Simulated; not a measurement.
# F6FeNb, r2SCAN +U: a self-consistent calculation at fixed positions

Program: an electronic-structure code (development build), plane waves with its own PAW datasets. The cell is strained, with displaced atoms. It was generated, and needn't be a real material.

## Input

Lengths are in Å, energies in eV and positions fractional. Keys for the starting density, mixing and convergence are left out.

```yaml
crystal:
  lattice:
    - [2.830458, 4.812034, -0.062255]
    - [-2.604878, 4.681795, -0.036589]
    - [-0.097629, -3.214494, 4.756931]
  atoms:
    - { symbol: F, position: [0.355493, 0.171477, 0.251925] }
    - { symbol: F, position: [0.746922, 0.362836, 0.280445] }
    - { symbol: F, position: [0.175765, 0.72172, 0.269169] }
    - { symbol: F, position: [0.630217, 0.836414, 0.744282] }
    - { symbol: F, position: [0.266645, 0.647937, 0.748861] }
    - { symbol: F, position: [0.825704, 0.246119, 0.733692] }
    - { symbol: Fe, position: [0.993852, 0.993824, 0.996404] }
    - { symbol: Nb, position: [0.505663, 0.49896, 0.49836] }
kpoints:
  mp_grid: { grid: [4, 4, 4], shift: [0.0, 0.5, 0.0] }
magnetization:
  spin_polarized: true
scf:
  occupations: { method: fermi_dirac }
hamiltonian:
  pseudopotentials: { kind: paw }
  xc: r2scan
  hubbard:
    projectors: all-electron-ortho-atomic
    sites: [{ species: Fe, l: d, u_eff: 2.7 }]
basis:
  ecutwfc: 500
```

## Result

- Free energy: -13913.0594 eV per cell, -1739.1324 eV per atom (its zero depends on the PAW datasets)
- Energy extrapolated to zero smearing: -13913.0444 eV per cell
- Valence electrons: 71
- k-points at the start of the run: 32
- Spin: collinear
- Total spin moment of the cell: about 3.0 μB

Electrons near each atom are the smooth valence density's integral over a sphere (radii in Å: F 0.96, Fe 1.40, Nb 1.40). The spheres may overlap, only waves up to 11 Å⁻¹ are summed, and the values aren't ionic charges. The spin moments are the program's own, from other spheres that don't overlap.

| Atom | Electrons | Spin moment, μB |
|---|---|---|
| F 1 | 6.79 | 0.00 |
| F 2 | 6.78 | -0.01 |
| F 3 | 6.82 | 0.00 |
| F 4 | 6.81 | 0.01 |
| F 5 | 6.76 | 0.01 |
| F 6 | 6.80 | 0.01 |
| Fe 7 | 14.95 | 3.48 |
| Nb 8 | 12.29 | -0.40 |

Eigenvalues of the Hubbard occupation matrices (spin up; spin down):

- Fe 7 3d: 0.99 0.99 1.00 1.00 1.00; 0.03 0.03 0.06 0.10 0.99

Long-wave Fourier components of the smooth valence density, as its integral over the cell times exp(-iG·r), in electrons:

| h k l | d, Å | Re | Im |
|---|---|---|---|
| 0 0 1 | 4.723 | 1.05 | 0.37 |
| 1 0 0 | 4.532 | 0.80 | 0.43 |
| 1 1 -1 | 4.525 | 0.57 | 0.27 |
| 0 1 0 | 4.388 | 1.54 | 0.45 |
| 1 0 -1 | 4.015 | 28.8 | -0.45 |
| 1 1 0 | 3.904 | 29.2 | 0.74 |
| 0 1 -1 | 3.874 | 29.5 | -0.92 |
| 1 1 -2 | 2.866 | 10.5 | -1.96 |
| 1 0 1 | 2.828 | 9.91 | -1.22 |
| 0 1 1 | 2.807 | 10.7 | 2.83 |
| 2 1 -1 | 2.790 | 5.13 | 0.90 |
| 1 -1 0 | 2.715 | 2.88 | 1.09 |
| 1 2 -1 | 2.677 | 2.97 | -0.67 |
| 1 0 -2 | 2.462 | 7.14 | 0.63 |

This state isn't known to be the ground state.
